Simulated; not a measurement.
# Co2C4N4S4, PBE: a self-consistent calculation at fixed positions

Program: an electronic-structure code (development build), plane waves with its own PAW datasets. The cell is a slab in vacuum. It was generated, and needn't be a real material.

## Input

Lengths are in Å, energies in eV and positions fractional. Keys for the starting density, mixing and convergence are left out.

```yaml
crystal:
  lattice:
    - [5.737158, 0.0, 0.0]
    - [1.047975, -3.464302, 0.0]
    - [0.0, 0.0, 21.412865]
  atoms:
    - { symbol: Co, position: [0.16015, 0.951726, 0.140809] }
    - { symbol: Co, position: [0.540618, 0.794945, 0.42604] }
    - { symbol: C, position: [0.614064, 0.238443, 0.083201] }
    - { symbol: C, position: [0.985754, 0.081627, 0.362333] }
    - { symbol: C, position: [0.735071, 0.663935, 0.206052] }
    - { symbol: C, position: [0.09337, 0.597978, 0.47995] }
    - { symbol: "N", position: [0.85715, 0.089658, 0.091768] }
    - { symbol: "N", position: [0.197476, 0.992827, 0.378185] }
    - { symbol: "N", position: [0.527114, 0.753085, 0.193567] }
    - { symbol: "N", position: [0.881816, 0.657792, 0.468687] }
    - { symbol: S, position: [0.313265, 0.343393, 0.060403] }
    - { symbol: S, position: [0.668879, 0.257151, 0.349602] }
    - { symbol: S, position: [0.033305, 0.530865, 0.221063] }
    - { symbol: S, position: [0.394181, 0.412647, 0.497676] }
kpoints:
  mp_grid: { grid: [4, 5, 1], shift: [0.0, 0.5, 0.0] }
magnetization:
  spin_polarized: false
scf:
  occupations: { method: fermi_dirac, width: 0.0221 }
  lower_state_search: "off"
hamiltonian:
  pseudopotentials: { kind: paw }
  xc: pbe
basis:
  ecutwfc: 420
```

## Result

- Free energy: -16393.4067 eV per cell, -1170.9576 eV per atom (its zero depends on the PAW datasets)
- Energy extrapolated to zero smearing: -16393.3896 eV per cell
- Valence electrons: 94
- k-points at the start of the run: 11
- Spin: not polarised

Electrons near each atom are the smooth valence density's integral over a sphere (radii in Å: Co 1.39, C 1.06, N 1.02, S 1.32). The spheres may overlap, only waves up to 11 Å⁻¹ are summed, and the values aren't ionic charges.

| Atom | Electrons |
|---|---|
| Co 1 | 16.31 |
| Co 2 | 16.42 |
| C 3 | 4.11 |
| C 4 | 4.53 |
| C 5 | 4.80 |
| C 6 | 4.67 |
| N 7 | 4.91 |
| N 8 | 5.18 |
| N 9 | 5.26 |
| N 10 | 5.23 |
| S 11 | 5.41 |
| S 12 | 5.40 |
| S 13 | 5.55 |
| S 14 | 5.52 |

Long-wave Fourier components of the smooth valence density, as its integral over the cell times exp(-iG·r), in electrons:

| h k l | d, Å | Re | Im |
|---|---|---|---|
| 0 0 1 | 21.413 | -11.7 | -54.5 |
| 0 0 2 | 10.706 | 14.0 | -4.80 |
| 0 0 3 | 7.138 | -26.1 | -37.9 |
| 1 0 0 | 5.491 | -3.46 | -6.11 |
| 0 0 4 | 5.353 | -17.8 | 21.7 |
| 1 0 1 | 5.319 | 8.89 | -9.44 |
| 1 0 -1 | 5.319 | 15.0 | -5.64 |
| 1 0 2 | 4.886 | -21.5 | -14.1 |
| 1 0 -2 | 4.886 | 2.11 | 11.8 |
| 1 0 3 | 4.352 | -6.63 | 16.3 |
| 1 0 -3 | 4.352 | -1.00 | 0.38 |
| 0 0 5 | 4.283 | 3.71 | -1.30 |
| 1 0 4 | 3.833 | -2.75 | -0.33 |
| 1 0 -4 | 3.833 | -3.38 | 14.0 |

This state isn't known to be the ground state.
